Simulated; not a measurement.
# Co2B2Gd, a composed functional: a self-consistent calculation at fixed positions

Program: an electronic-structure code (development build), plane waves with its own PAW datasets. The cell is a known structure type with other elements put in, at an estimated volume. It was generated, and needn't be a real material.

## Input

Lengths are in Å, energies in eV and positions fractional. Keys for the starting density, mixing and convergence are left out.

```yaml
crystal:
  lattice:
    - [0.0, 3.553183, 0.0]
    - [3.553183, 0.0, 0.0]
    - [1.776591, 1.776591, -4.747064]
  atoms:
    - { symbol: Co, position: [0.75, 0.25, 0.5] }
    - { symbol: Co, position: [0.25, 0.75, 0.5] }
    - { symbol: B, position: [0.375, 0.375, 0.25] }
    - { symbol: B, position: [0.625, 0.625, 0.75] }
    - { symbol: Gd, position: [0.0, 0.0, 0.0] }
kpoints:
  mp_grid: { grid: [5, 5, 4], shift: [0.0, 0.0, 0.5] }
magnetization:
  spin_polarized: false
scf:
  occupations: { method: fermi_dirac, width: 0.015 }
  lower_state_search: "off"
hamiltonian:
  pseudopotentials: { kind: paw }
  xc:
    exchange: { pbe: { weight: 1.0, kappa: 1.012, mu: 0.1081 } }
    correlation: { pbe: { weight: 1.0, beta: 0.0753 } }
basis:
  ecutwfc: 420
```

## Result

- Free energy: -19652.1645 eV per cell, -3930.4329 eV per atom (its zero depends on the PAW datasets)
- Energy extrapolated to zero smearing: -19652.1405 eV per cell
- Valence electrons: 58
- k-points at the start of the run: 30
- Spin: not polarised

Electrons near each atom are the smooth valence density's integral over a sphere (radii in Å: Co 1.39, B 1.15, Gd 1.40). The spheres may overlap, only waves up to 11 Å⁻¹ are summed, and the values aren't ionic charges.

| Atom | Electrons |
|---|---|
| Co 1 | 17.20 |
| Co 2 | 17.20 |
| B 3 | 2.77 |
| B 4 | 2.77 |
| Gd 5 | 15.91 |

Long-wave Fourier components of the smooth valence density, as its integral over the cell times exp(-iG·r), in electrons:

| h k l | d, Å | Re | Im |
|---|---|---|---|
| 0 0 1 | 4.747 | -15.8 | 0.00 |
| 0 1 0 | 3.328 | 9.23 | 0.00 |
| 1 0 0 | 3.328 | 9.23 | 0.00 |
| 0 1 1 | 3.328 | 9.23 | 0.00 |
| 1 0 1 | 3.328 | 9.23 | 0.00 |
| 1 1 1 | 2.513 | -12.0 | 0.00 |
| 1 -1 0 | 2.513 | -12.0 | 0.00 |
| 0 0 2 | 2.373 | 28.2 | 0.00 |
| 0 1 -1 | 2.363 | 9.35 | 0.00 |
| 1 0 -1 | 2.363 | 9.35 | 0.00 |
| 0 1 2 | 2.363 | 9.35 | 0.00 |
| 1 0 2 | 2.363 | 9.35 | 0.00 |
| 1 1 0 | 2.221 | 28.3 | 0.00 |
| 1 -1 1 | 2.221 | 28.3 | 0.00 |

This state isn't known to be the ground state.
